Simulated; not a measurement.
# Mg4Te4, PBE: a self-consistent calculation at fixed positions

Program: an electronic-structure code (development build), plane waves with its own PAW datasets. The cell is strained, with displaced atoms. It was generated, and needn't be a real material.

## Input

Lengths are in Å, energies in eV and positions fractional. Keys for the starting density, mixing and convergence are left out.

```yaml
crystal:
  lattice:
    - [7.011871, 3.882171, -0.300629]
    - [-2.353116, 3.909581, -0.012818]
    - [-0.233369, -0.158739, 7.227179]
  atoms:
    - { symbol: Mg, position: [0.167556, 0.532923, 0.994478] }
    - { symbol: Mg, position: [0.662973, 0.006789, 0.00876] }
    - { symbol: Mg, position: [0.322278, 0.012093, 0.505824] }
    - { symbol: Mg, position: [0.834571, 0.520563, 0.485043] }
    - { symbol: Te, position: [0.161627, 0.506449, 0.391553] }
    - { symbol: Te, position: [0.642762, 0.969876, 0.384497] }
    - { symbol: Te, position: [0.340204, 0.038068, 0.865041] }
    - { symbol: Te, position: [0.861785, 0.494739, 0.890597] }
kpoints:
  mp_grid: { grid: [3, 4, 3], shift: [0.0, 0.5, 0.0] }
magnetization:
  spin_polarized: false
scf:
  occupations: { method: gaussian, width: 0.0115 }
  lower_state_search: "off"
hamiltonian:
  pseudopotentials: { kind: paw }
  xc: pbe
basis:
  ecutwfc: 420
```

## Result

- Free energy: -35621.4302 eV per cell, -4452.6788 eV per atom (its zero depends on the PAW datasets)
- Energy extrapolated to zero smearing: -35621.4302 eV per cell
- Valence electrons: 104
- k-points at the start of the run: 18
- Spin: not polarised

Electrons near each atom are the smooth valence density's integral over a sphere (radii in Å: Mg 1.40, Te 1.40). The spheres may overlap, only waves up to 11 Å⁻¹ are summed, and the values aren't ionic charges.

| Atom | Electrons |
|---|---|
| Mg 1 | 8.97 |
| Mg 2 | 8.86 |
| Mg 3 | 9.04 |
| Mg 4 | 8.87 |
| Te 5 | 14.27 |
| Te 6 | 14.26 |
| Te 7 | 14.28 |
| Te 8 | 14.25 |

Long-wave Fourier components of the smooth valence density, as its integral over the cell times exp(-iG·r), in electrons:

| h k l | d, Å | Re | Im |
|---|---|---|---|
| 1 0 0 | 7.992 | 0.60 | -2.66 |
| 0 0 1 | 7.211 | -1.27 | 0.63 |
| 1 0 -1 | 5.570 | -1.46 | 0.62 |
| 1 0 1 | 5.161 | 5.27 | 2.67 |
| 0 1 0 | 4.560 | -0.34 | 1.26 |
| 1 -1 0 | 4.024 | -39.3 | -1.83 |
| 2 0 0 | 3.996 | -30.9 | -0.41 |
| 1 1 0 | 3.900 | -44.7 | 1.86 |
| 0 1 -1 | 3.868 | -4.98 | -4.34 |
| 0 1 1 | 3.841 | 3.10 | -2.06 |
| 2 0 -1 | 3.614 | 29.5 | 4.36 |
| 0 0 2 | 3.606 | 34.4 | 43.6 |
| 1 -1 -1 | 3.563 | -27.5 | -1.44 |
| 1 1 -1 | 3.495 | -18.8 | 3.17 |

This state isn't known to be the ground state.
